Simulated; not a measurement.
# NCH5, PBE: a self-consistent calculation at fixed positions

Program: an electronic-structure code (development build), plane waves with its own PAW datasets. The system is an isolated atom, molecule or cluster in a periodic box.

## Input

Lengths are in Å, energies in eV and positions fractional. Keys for the starting density, mixing and convergence are left out.

```yaml
crystal:
  lattice:
    - [9.980546, 0.0, 0.0]
    - [0.0, 9.427774, 0.0]
    - [0.0, 0.0, 10.168219]
  atoms:
    - { symbol: "N", position: [0.549066038, 0.583915605, 0.571078363] }
    - { symbol: C, position: [0.480547097, 0.509385775, 0.465622469] }
    - { symbol: H, position: [0.627961159, 0.498880785, 0.597476524] }
    - { symbol: H, position: [0.489993834, 0.606147696, 0.634827832] }
    - { symbol: H, position: [0.482979873, 0.393852304, 0.48986214] }
    - { symbol: H, position: [0.372038841, 0.53822877, 0.480274003] }
    - { symbol: H, position: [0.503564215, 0.547859022, 0.365172168] }
kpoints:
  mp_grid: { grid: [1, 1, 1], shift: [0.0, 0.0, 0.0] }
magnetization:
  spin_polarized: false
scf:
  occupations: { method: fermi_dirac }
  lower_state_search: "off"
hamiltonian:
  pseudopotentials: { kind: paw }
  xc: pbe
basis:
  ecutwfc: 420
```

## Result

- Free energy: -714.3422 eV per cell, -102.0489 eV per atom (its zero depends on the PAW datasets)
- Energy extrapolated to zero smearing: -714.3422 eV per cell
- Valence electrons: 14
- k-points at the start of the run: 1
- Spin: not polarised

Electrons near each atom are the smooth valence density's integral over a sphere (radii in Å: N 1.02, C 1.06, H 0.66). The spheres may overlap, only waves up to 11 Å⁻¹ are summed, and the values aren't ionic charges.

| Atom | Electrons |
|---|---|
| N 1 | 5.47 |
| C 2 | 4.64 |
| H 3 | 0.76 |
| H 4 | 1.22 |
| H 5 | 0.85 |
| H 6 | 0.85 |
| H 7 | 0.86 |

Long-wave Fourier components of the smooth valence density, as its integral over the cell times exp(-iG·r), in electrons:

| h k l | d, Å | Re | Im |
|---|---|---|---|
| 0 0 1 | 10.168 | -12.1 | 1.58 |
| 1 0 0 | 9.980 | -12.6 | 0.93 |
| 0 1 0 | 9.428 | -12.1 | 3.25 |
| 1 0 1 | 7.123 | 9.72 | -1.99 |
| 1 0 -1 | 7.123 | 12.0 | 0.67 |
| 0 1 1 | 6.913 | 9.28 | -3.79 |
| 0 1 -1 | 6.913 | 11.7 | -1.50 |
| 1 1 0 | 6.854 | 10.2 | -3.59 |
| 1 -1 0 | 6.854 | 11.6 | 2.23 |
| 1 1 1 | 5.683 | -6.70 | 3.40 |
| 1 1 -1 | 5.683 | -10.9 | 2.22 |
| 1 -1 1 | 5.683 | -10.2 | -0.61 |
| 1 -1 -1 | 5.683 | -9.89 | -3.18 |
| 0 0 2 | 5.084 | 7.60 | -2.41 |

This state isn't known to be the ground state.
